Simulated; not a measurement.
# Cl4Be2, revPBE0: a self-consistent calculation at fixed positions

Program: an electronic-structure code (development build), plane waves with its own PAW datasets. The cell is a known structure type with other elements put in, then strained and with its atoms displaced. It was generated, and needn't be a real material.

## Input

Lengths are in Å, energies in eV and positions fractional. Keys for the starting density, mixing and convergence are left out.

```yaml
crystal:
  lattice:
    - [-0.014725, -0.003698, 5.338251]
    - [5.322569, 0.025456, -0.014795]
    - [2.692428, 5.030444, -2.679994]
  atoms:
    - { symbol: Cl, position: [0.1342, 0.103953, 0.243216] }
    - { symbol: Cl, position: [0.85996, 0.927578, 0.757672] }
    - { symbol: Cl, position: [0.381882, 0.346349, 0.774692] }
    - { symbol: Cl, position: [0.611723, 0.681962, 0.236247] }
    - { symbol: Be, position: [0.261902, 0.991869, 0.014025] }
    - { symbol: Be, position: [0.751109, 0.00528, 0.995038] }
kpoints:
  mp_grid: { grid: [2, 2, 2], shift: [0, 0, 0] }
magnetization:
  spin_polarized: false
scf:
  occupations: { method: fermi_dirac }
hamiltonian:
  pseudopotentials: { kind: paw }
  xc: revpbe0
basis:
  ecutwfc: 420
```

## Result

The hybrid ran on the mesh above. Its free energy and density were then corrected to a 4×4×4 mesh, by adding the change that a revPBE run showed between the two meshes.

- Free energy: -4524.9477 eV per cell, -754.1580 eV per atom (its zero depends on the PAW datasets)
- Valence electrons: 32
- k-points at the start of the run: 8
- Spin: not polarised

Electrons near each atom are the smooth valence density's integral over a sphere (radii in Å: Cl 1.28, Be 1.31). The spheres may overlap, only waves up to 11 Å⁻¹ are summed, and the values aren't ionic charges.

| Atom | Electrons |
|---|---|
| Cl 1 | 6.26 |
| Cl 2 | 6.29 |
| Cl 3 | 6.27 |
| Cl 4 | 6.31 |
| Be 5 | 2.18 |
| Be 6 | 2.13 |

Long-wave Fourier components of the smooth valence density, as its integral over the cell times exp(-iG·r), in electrons:

| h k l | d, Å | Re | Im |
|---|---|---|---|
| 0 0 1 | 5.016 | 4.11 | -0.10 |
| 0 1 1 | 4.720 | 5.39 | -0.61 |
| 1 0 -1 | 4.715 | 0.51 | -0.23 |
| 1 0 0 | 4.710 | -1.14 | -0.06 |
| 0 1 0 | 4.683 | 5.80 | -0.46 |
| 1 -1 -1 | 3.780 | 1.21 | 0.10 |
| 1 1 0 | 3.759 | -0.46 | 0.01 |
| 1 -1 -2 | 3.030 | -13.4 | -2.07 |
| 1 1 1 | 3.016 | -14.0 | 1.29 |
| 1 -1 0 | 3.007 | 13.2 | 1.52 |
| 1 1 -1 | 2.999 | 13.7 | -0.76 |
| 0 1 2 | 2.844 | -0.77 | -0.09 |
| 1 0 -2 | 2.836 | 0.03 | 0.18 |
| 1 0 1 | 2.832 | -1.18 | -0.07 |

This state isn't known to be the ground state.
